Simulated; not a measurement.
# W2N8Pb2, a composed functional: a self-consistent calculation at fixed positions

Program: an electronic-structure code (development build), plane waves with its own PAW datasets. The cell is a known structure type with other elements put in, at an estimated volume. It was generated, and needn't be a real material.

## Input

Lengths are in Å, energies in eV and positions fractional. Keys for the starting density, mixing and convergence are left out.

```yaml
crystal:
  lattice:
    - [0.0, 5.50090698, 0.0]
    - [5.50090698, 0.0, 0.0]
    - [2.750453, 2.750453, -6.06099871]
  atoms:
    - { symbol: W, position: [0.375, 0.125, 0.75] }
    - { symbol: W, position: [0.625, 0.875, 0.25] }
    - { symbol: "N", position: [0.79, 0.61, 0.222] }
    - { symbol: "N", position: [0.11, 0.988, 0.722] }
    - { symbol: "N", position: [0.488, 0.168, 0.222] }
    - { symbol: "N", position: [0.668, 0.29, 0.722] }
    - { symbol: "N", position: [0.21, 0.39, 0.778] }
    - { symbol: "N", position: [0.89, 0.012, 0.278] }
    - { symbol: "N", position: [0.512, 0.832, 0.778] }
    - { symbol: "N", position: [0.332, 0.71, 0.278] }
    - { symbol: Pb, position: [0.875, 0.625, 0.75] }
    - { symbol: Pb, position: [0.125, 0.375, 0.25] }
kpoints:
  mp_grid: { grid: [4, 4, 3], shift: [0.0, 0.0, 0.0] }
magnetization:
  spin_polarized: false
scf:
  occupations: { method: fermi_dirac }
  lower_state_search: "off"
hamiltonian:
  pseudopotentials: { kind: paw }
  xc: { exchange: rpw86, correlation: vwn5 }
basis:
  ecutwfc: 420
```

## Result

- Free energy: -48407.7450 eV per cell, -4033.9787 eV per atom (its zero depends on the PAW datasets)
- Energy extrapolated to zero smearing: -48407.6269 eV per cell
- Valence electrons: 96
- k-points at the start of the run: 26
- Spin: not polarised

Electrons near each atom are the smooth valence density's integral over a sphere (radii in Å: W 1.40, N 1.02, Pb 1.40). The spheres may overlap, only waves up to 11 Å⁻¹ are summed, and the values aren't ionic charges.

| Atom | Electrons |
|---|---|
| W 1 | 14.39 |
| W 2 | 14.39 |
| N 3 | 4.96 |
| N 4 | 4.96 |
| N 5 | 4.96 |
| N 6 | 4.96 |
| N 7 | 4.96 |
| N 8 | 4.96 |
| N 9 | 4.96 |
| N 10 | 4.96 |
| Pb 11 | 11.96 |
| Pb 12 | 11.96 |

Long-wave Fourier components of the smooth valence density, as its integral over the cell times exp(-iG·r), in electrons:

| h k l | d, Å | Re | Im |
|---|---|---|---|
| 0 1 0 | 5.009 | 4.10 | 0.00 |
| 0 1 1 | 5.009 | 4.10 | 0.00 |
| 1 0 0 | 5.009 | -4.10 | 0.00 |
| 1 0 1 | 5.009 | 4.10 | 0.00 |
| 1 1 0 | 3.274 | -28.8 | 0.00 |
| 1 1 2 | 3.274 | 28.8 | 0.00 |
| 1 -1 1 | 3.274 | 28.8 | 0.00 |
| 1 -1 -1 | 3.274 | -28.8 | 0.00 |
| 0 1 2 | 3.256 | -5.95 | 0.00 |
| 0 1 -1 | 3.256 | -5.95 | 0.00 |
| 1 0 2 | 3.256 | 5.95 | 0.00 |
| 1 0 -1 | 3.256 | -5.95 | 0.00 |
| 0 0 2 | 3.030 | -56.2 | 0.00 |
| 0 2 1 | 2.751 | 10.3 | 0.00 |

This state isn't known to be the ground state.
